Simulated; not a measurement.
# CoNLi, a composed functional: a self-consistent calculation at fixed positions

Program: an electronic-structure code (development build), plane waves with its own PAW datasets. The cell is a known structure type with other elements put in, at an estimated volume. It was generated, and needn't be a real material.

## Input

Lengths are in Å, energies in eV and positions fractional. Keys for the starting density, mixing and convergence are left out.

```yaml
crystal:
  lattice:
    - [1.857545, 3.217358, 0.0]
    - [-1.857545, 3.217358, 0.0]
    - [0.0, 0.0, 3.499579]
  atoms:
    - { symbol: Co, position: [0.6667, 0.6666, 0.0], spin: 3.0 }
    - { symbol: "N", position: [0.6667, 0.6666, 0.5] }
    - { symbol: Li, position: [0.0, 0.0, 0.5] }
kpoints:
  mp_grid: { grid: [6, 6, 5], shift: [0, 0, 0] }
magnetization:
  spin_polarized: true
scf:
  occupations: { method: cold, width: 0.0247 }
hamiltonian:
  pseudopotentials: { kind: paw }
  xc: { exchange: pbesol, correlation: pbesol, exx: { coeff: 0.288 } }
basis:
  ecutwfc: 420
```

## Result

- Free energy: -5685.8517 eV per cell, -1895.2839 eV per atom (its zero depends on the PAW datasets)
- Energy extrapolated to zero smearing: -5685.8517 eV per cell
- Valence electrons: 25
- k-points at the start of the run: 39
- Spin: collinear
- Total spin moment of the cell: about 3.0 μB

Electrons near each atom are the smooth valence density's integral over a sphere (radii in Å: Co 1.39, N 1.02, Li 1.40). The spheres may overlap, only waves up to 11 Å⁻¹ are summed, and the values aren't ionic charges. The spin moments are the program's own, from other spheres that don't overlap.

| Atom | Electrons | Spin moment, μB |
|---|---|---|
| Co 1 | 17.15 | 2.36 |
| N 2 | 5.06 | 0.24 |
| Li 3 | 3.04 | 0.01 |

Long-wave Fourier components of the smooth valence density, as its integral over the cell times exp(-iG·r), in electrons:

| h k l | d, Å | Re | Im |
|---|---|---|---|
| 0 0 1 | 3.500 | 7.23 | 0.00 |
| 0 1 0 | 3.217 | -6.35 | 14.3 |
| 1 0 0 | 3.217 | -6.34 | 14.3 |
| 1 1 0 | 3.217 | -6.34 | -14.3 |
| 0 1 1 | 2.369 | -5.71 | 7.03 |
| 0 1 -1 | 2.369 | -5.71 | 7.03 |
| 1 0 1 | 2.369 | -5.71 | 7.04 |
| 1 0 -1 | 2.369 | -5.71 | 7.04 |
| 1 1 1 | 2.369 | -5.71 | -7.04 |
| 1 1 -1 | 2.369 | -5.71 | -7.04 |
| 1 2 0 | 1.857 | 12.1 | 0.01 |
| 1 -1 0 | 1.857 | 12.0 | -0.01 |
| 2 1 0 | 1.857 | 12.1 | 0.00 |
| 0 0 2 | 1.750 | 11.3 | 0.00 |

This state isn't known to be the ground state.
